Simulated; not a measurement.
# Cd5Au, r2SCANh: a self-consistent calculation at fixed positions

Program: an electronic-structure code (development build), plane waves with its own PAW datasets. The cell is a known structure type with other elements put in, then strained and with its atoms displaced. It was generated, and needn't be a real material.

## Input

Lengths are in Å, energies in eV and positions fractional. Keys for the starting density, mixing and convergence are left out.

```yaml
crystal:
  lattice:
    - [-0.039803, 4.141927, 4.009422]
    - [3.894776, -0.04412, 4.013738]
    - [3.839102, 4.090569, 0.011555]
  atoms:
    - { symbol: Cd, position: [0.621044, 0.623135, 0.625759] }
    - { symbol: Cd, position: [0.12791, 0.667766, 0.61021] }
    - { symbol: Cd, position: [0.633446, 0.64185, 0.12196] }
    - { symbol: Cd, position: [0.593752, 0.197407, 0.566202] }
    - { symbol: Au, position: [0.02882, 0.968671, 0.032435] }
    - { symbol: Cd, position: [0.254502, 0.230708, 0.311481] }
kpoints:
  mp_grid: { grid: [2, 2, 2], shift: [0, 0, 0] }
magnetization:
  spin_polarized: false
scf:
  occupations: { method: methfessel_paxton, width: 0.0521 }
hamiltonian:
  pseudopotentials: { kind: paw }
  xc: r2scanh
basis:
  ecutwfc: 500
```

## Result

The hybrid ran on the mesh above. Its free energy and density were then corrected to a 4×4×4 mesh, by adding the change that an r2SCAN run showed between the two meshes.

- Free energy: -54501.4874 eV per cell, -9083.5812 eV per atom (its zero depends on the PAW datasets)
- Valence electrons: 119
- k-points at the start of the run: 8
- Spin: not polarised

Electrons near each atom are the smooth valence density's integral over a sphere (radii in Å: Cd 1.40, Au 1.40). The spheres may overlap, only waves up to 11 Å⁻¹ are summed, and the values aren't ionic charges.

| Atom | Electrons |
|---|---|
| Cd 1 | 18.85 |
| Cd 2 | 18.85 |
| Cd 3 | 18.86 |
| Cd 4 | 18.90 |
| Au 5 | 17.71 |
| Cd 6 | 18.63 |

Long-wave Fourier components of the smooth valence density, as its integral over the cell times exp(-iG·r), in electrons:

| h k l | d, Å | Re | Im |
|---|---|---|---|
| 0 1 0 | 4.666 | -8.07 | 9.82 |
| 1 0 0 | 4.659 | -10.8 | 1.69 |
| 1 1 1 | 4.598 | -6.13 | -7.07 |
| 0 0 1 | 4.580 | -18.9 | -0.90 |
| 1 0 1 | 4.137 | 7.23 | 3.39 |
| 1 1 0 | 4.006 | 5.33 | -2.19 |
| 0 1 1 | 3.886 | -0.73 | 4.09 |
| 2 1 1 | 2.881 | 22.4 | -4.78 |
| 0 1 -1 | 2.875 | 25.3 | 17.6 |
| 1 -1 0 | 2.867 | 26.4 | -16.4 |
| 1 1 2 | 2.799 | 18.7 | -6.47 |
| 1 2 1 | 2.795 | 22.6 | -7.14 |
| 1 0 -1 | 2.784 | 22.9 | 5.23 |
| 2 0 1 | 2.490 | 20.1 | 26.7 |

This state isn't known to be the ground state.
